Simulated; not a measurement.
# Sc3SnSi, r2SCAN: a self-consistent calculation at fixed positions

Program: an electronic-structure code (development build), plane waves with its own PAW datasets. The cell is a known structure type with other elements put in, then strained and with its atoms displaced. It was generated, and needn't be a real material.

## Input

Lengths are in Å, energies in eV and positions fractional. Keys for the starting density, mixing and convergence are left out.

```yaml
crystal:
  lattice:
    - [4.713973, -0.032649, -0.019206]
    - [-0.032649, 4.769027, -0.0062]
    - [-0.019206, -0.0062, 4.736976]
  atoms:
    - { symbol: Sc, position: [0.000198, 0.487081, 0.472327] }
    - { symbol: Sc, position: [0.501352, 0.944923, 0.465903] }
    - { symbol: Sc, position: [0.507767, 0.507349, 0.012422] }
    - { symbol: Sn, position: [0.978592, 0.96874, 0.967537] }
    - { symbol: Si, position: [0.52558, 0.491445, 0.521639] }
kpoints:
  mp_grid: { grid: [4, 4, 4], shift: [0.5, 0.5, 0.5] }
magnetization:
  spin_polarized: false
scf:
  occupations: { method: fermi_dirac }
  lower_state_search: "off"
hamiltonian:
  pseudopotentials: { kind: paw }
  xc: r2scan
basis:
  ecutwfc: 500
```

## Result

- Free energy: -13100.4526 eV per cell, -2620.0905 eV per atom (its zero depends on the PAW datasets)
- Energy extrapolated to zero smearing: -13100.4150 eV per cell
- Valence electrons: 51
- k-points at the start of the run: 32
- Spin: not polarised

Electrons near each atom are the smooth valence density's integral over a sphere (radii in Å: Sc 1.40, Sn 1.40, Si 1.40). The spheres may overlap, only waves up to 11 Å⁻¹ are summed, and the values aren't ionic charges.

| Atom | Electrons |
|---|---|
| Sc 1 | 9.76 |
| Sc 2 | 9.78 |
| Sc 3 | 9.76 |
| Sn 4 | 12.25 |
| Si 5 | 4.34 |

Long-wave Fourier components of the smooth valence density, as its integral over the cell times exp(-iG·r), in electrons:

| h k l | d, Å | Re | Im |
|---|---|---|---|
| 0 1 0 | 4.769 | -0.81 | 4.66 |
| 0 0 1 | 4.737 | -0.03 | -1.39 |
| 1 0 0 | 4.713 | -0.17 | 2.38 |
| 1 -1 0 | 3.376 | 4.18 | 2.09 |
| 0 1 -1 | 3.365 | 3.76 | -1.60 |
| 0 1 1 | 3.356 | 3.93 | 2.29 |
| 1 0 -1 | 3.355 | 3.65 | -1.23 |
| 1 1 0 | 3.329 | 3.59 | -0.79 |
| 1 0 1 | 3.328 | 3.16 | 3.61 |
| 1 -1 -1 | 2.754 | 22.8 | -6.10 |
| 1 -1 1 | 2.744 | 24.0 | 0.56 |
| 1 1 -1 | 2.734 | 23.9 | 1.04 |
| 1 1 1 | 2.714 | 21.7 | 7.48 |
| 0 2 0 | 2.384 | 20.3 | 5.86 |

This state isn't known to be the ground state.
